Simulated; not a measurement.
# Ca2Sb2Cu2, r2SCAN: a self-consistent calculation at fixed positions

Program: an electronic-structure code (development build), plane waves with its own PAW datasets. The cell is a slab in vacuum. It was generated, and needn't be a real material.

## Input

Lengths are in Å, energies in eV and positions fractional. Keys for the starting density, mixing and convergence are left out.

```yaml
crystal:
  lattice:
    - [9.241288, 0.0, 0.0]
    - [1.067613, 4.309992, 0.0]
    - [0.0, 0.0, 14.741074]
  atoms:
    - { symbol: Ca, position: [0.899759, 0.833913, 0.098931], spin: 0.0 }
    - { symbol: Ca, position: [0.548275, 0.982328, 0.007598], spin: 0.0 }
    - { symbol: Sb, position: [0.571785, 0.987559, 0.230618], spin: 0.0 }
    - { symbol: Sb, position: [0.032313, 0.276318, 0.232178], spin: 0.0 }
    - { symbol: Cu, position: [0.173177, 0.218389, 0.090136], spin: 1.0 }
    - { symbol: Cu, position: [0.653471, 0.43523, 0.120189], spin: 1.0 }
kpoints:
  mp_grid: { grid: [2, 4, 1], shift: [0.0, 0.5, 0.0] }
magnetization:
  spin_polarized: true
scf:
  occupations: { method: cold, width: 0.0348 }
hamiltonian:
  pseudopotentials: { kind: paw }
  xc: r2scan
basis:
  ecutwfc: 500
```

## Result

- Free energy: -29900.0338 eV per cell, -4983.3390 eV per atom (its zero depends on the PAW datasets)
- Energy extrapolated to zero smearing: -29900.0338 eV per cell
- Valence electrons: 88
- k-points at the start of the run: 4
- Spin: collinear
- Total spin moment of the cell: about 2.0 μB

Electrons near each atom are the smooth valence density's integral over a sphere (radii in Å: Ca 1.40, Sb 1.40, Cu 1.40). The spheres may overlap, only waves up to 11 Å⁻¹ are summed, and the values aren't ionic charges. The spin moments are the program's own, from other spheres that don't overlap.

| Atom | Electrons | Spin moment, μB |
|---|---|---|
| Ca 1 | 8.36 | 0.08 |
| Ca 2 | 8.33 | 0.04 |
| Sb 3 | 12.90 | 0.38 |
| Sb 4 | 13.02 | 0.16 |
| Cu 5 | 18.24 | 0.05 |
| Cu 6 | 18.30 | 0.06 |

Long-wave Fourier components of the smooth valence density, as its integral over the cell times exp(-iG·r), in electrons:

| h k l | d, Å | Re | Im |
|---|---|---|---|
| 0 0 1 | 14.741 | 50.2 | -58.3 |
| 1 0 0 | 8.970 | -2.09 | 10.1 |
| 1 0 1 | 7.663 | 4.94 | 2.41 |
| 1 0 -1 | 7.663 | -10.9 | 6.76 |
| 0 0 2 | 7.370 | -6.21 | -50.0 |
| 1 0 2 | 5.695 | 2.14 | -7.26 |
| 1 0 -2 | 5.695 | -9.73 | -1.88 |
| 0 0 3 | 4.914 | -16.2 | -16.2 |
| 2 0 0 | 4.485 | 10.3 | -40.3 |
| 1 1 0 | 4.310 | -20.8 | -17.3 |
| 0 1 0 | 4.310 | 7.79 | -26.2 |
| 1 0 3 | 4.309 | -5.50 | -10.7 |
| 1 0 -3 | 4.309 | -1.41 | -3.17 |
| 2 0 1 | 4.291 | -30.1 | -32.8 |

This state isn't known to be the ground state.
